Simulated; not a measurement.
# B16As15Sn, r2SCAN: a self-consistent calculation at fixed positions

Program: an electronic-structure code (development build), plane waves with its own PAW datasets. The cell is a crystal's, with a point defect. It was generated, and needn't be a real material.

## Input

Lengths are in Å, energies in eV and positions fractional. Keys for the starting density, mixing and convergence are left out.

```yaml
crystal:
  lattice:
    - [2.460057, -2.420953, 4.753579]
    - [0.126363, -7.145936, -2.38151]
    - [9.497287, 2.192792, -2.319401]
  atoms:
    - { symbol: B, position: [0.991669, 0.998264, 0.998643] }
    - { symbol: B, position: [0.003923, 0.750237, 0.24436] }
    - { symbol: B, position: [0.006253, 0.49505, 0.492988] }
    - { symbol: B, position: [0.991103, 0.26282, 0.753148] }
    - { symbol: B, position: [0.500073, 0.380611, 0.628091] }
    - { symbol: B, position: [0.483719, 0.131778, 0.879007] }
    - { symbol: B, position: [0.498455, 0.884604, 0.122203] }
    - { symbol: B, position: [0.501208, 0.623452, 0.373051] }
    - { symbol: B, position: [0.744311, 0.205232, 0.321356] }
    - { symbol: B, position: [0.731897, 0.939703, 0.57195] }
    - { symbol: B, position: [0.746132, 0.691839, 0.801827] }
    - { symbol: B, position: [0.755828, 0.433473, 0.070411] }
    - { symbol: B, position: [0.279209, 0.570208, 0.936334] }
    - { symbol: B, position: [0.24978, 0.310247, 0.187609] }
    - { symbol: B, position: [0.267007, 0.062524, 0.430039] }
    - { symbol: B, position: [0.255874, 0.818511, 0.682872] }
    - { symbol: As, position: [0.189859, 0.796852, 0.075134] }
    - { symbol: As, position: [0.197626, 0.537388, 0.32086] }
    - { symbol: As, position: [0.200143, 0.304181, 0.580272] }
    - { symbol: Sn, position: [0.184675, 0.033328, 0.817508] }
    - { symbol: As, position: [0.669871, 0.171653, 0.703745] }
    - { symbol: As, position: [0.690915, 0.927256, 0.960007] }
    - { symbol: As, position: [0.68067, 0.665095, 0.201212] }
    - { symbol: As, position: [0.68464, 0.42897, 0.45189] }
    - { symbol: As, position: [0.94176, 0.981916, 0.395812] }
    - { symbol: As, position: [0.941073, 0.724728, 0.640481] }
    - { symbol: As, position: [0.952138, 0.483321, 0.892562] }
    - { symbol: As, position: [0.94554, 0.227062, 0.128754] }
    - { symbol: As, position: [0.423602, 0.349523, 0.017875] }
    - { symbol: As, position: [0.453804, 0.113541, 0.256479] }
    - { symbol: As, position: [0.429131, 0.867132, 0.512032] }
    - { symbol: As, position: [0.446074, 0.605391, 0.764302] }
kpoints:
  mp_grid: { grid: [3, 3, 2], shift: [0.0, 0.5, 0.5] }
magnetization:
  spin_polarized: false
scf:
  occupations: { method: fermi_dirac }
  lower_state_search: "off"
hamiltonian:
  pseudopotentials: { kind: paw }
  xc: r2scan
basis:
  ecutwfc: 500
```

## Result

- Free energy: -81509.5349 eV per cell, -2547.1730 eV per atom (its zero depends on the PAW datasets)
- Energy extrapolated to zero smearing: -81509.4880 eV per cell
- Valence electrons: 287
- k-points at the start of the run: 9
- Spin: not polarised

Electrons near each atom are the smooth valence density's integral over a sphere (radii in Å: B 1.15, As 1.40, Sn 1.40). The spheres may overlap, only waves up to 11 Å⁻¹ are summed, and the values aren't ionic charges.

| Atom | Electrons |
|---|---|
| B 1 | 3.29 |
| B 2 | 2.98 |
| B 3 | 3.07 |
| B 4 | 3.06 |
| B 5 | 3.21 |
| B 6 | 3.18 |
| B 7 | 3.14 |
| B 8 | 3.15 |
| B 9 | 3.01 |
| B 10 | 3.02 |
| B 11 | 3.07 |
| B 12 | 3.06 |
| B 13 | 3.12 |
| B 14 | 3.25 |
| B 15 | 3.06 |
| B 16 | 3.28 |
| As 17 | 14.67 |
| As 18 | 14.66 |
| As 19 | 14.60 |
| Sn 20 | 13.13 |
| As 21 | 14.64 |
| As 22 | 14.67 |
| As 23 | 14.62 |
| As 24 | 14.74 |
| As 25 | 14.43 |
| As 26 | 14.64 |
| As 27 | 14.49 |
| As 28 | 14.66 |
| As 29 | 14.70 |
| As 30 | 14.71 |
| As 31 | 14.73 |
| As 32 | 14.75 |

Long-wave Fourier components of the smooth valence density, as its integral over the cell times exp(-iG·r), in electrons:

| h k l | d, Å | Re | Im |
|---|---|---|---|
| 0 0 1 | 9.853 | 1.13 | -0.81 |
| 0 1 0 | 7.386 | -1.99 | -1.08 |
| 0 1 -1 | 6.344 | 2.33 | -0.68 |
| 1 0 0 | 5.759 | -4.16 | -2.43 |
| 0 1 1 | 5.554 | -0.02 | -1.85 |
| 1 0 1 | 5.302 | 1.98 | 1.15 |
| 1 1 0 | 4.937 | -1.35 | 5.08 |
| 0 0 2 | 4.926 | 1.74 | -5.68 |
| 1 0 -1 | 4.696 | 2.11 | -0.58 |
| 1 1 1 | 4.462 | -2.32 | 0.91 |
| 0 1 -2 | 4.387 | 5.41 | 1.45 |
| 1 1 -1 | 4.367 | 0.53 | 2.34 |
| 1 -1 0 | 4.228 | -0.48 | -0.15 |
| 1 -1 1 | 4.168 | 0.14 | 2.67 |

This state isn't known to be the ground state.
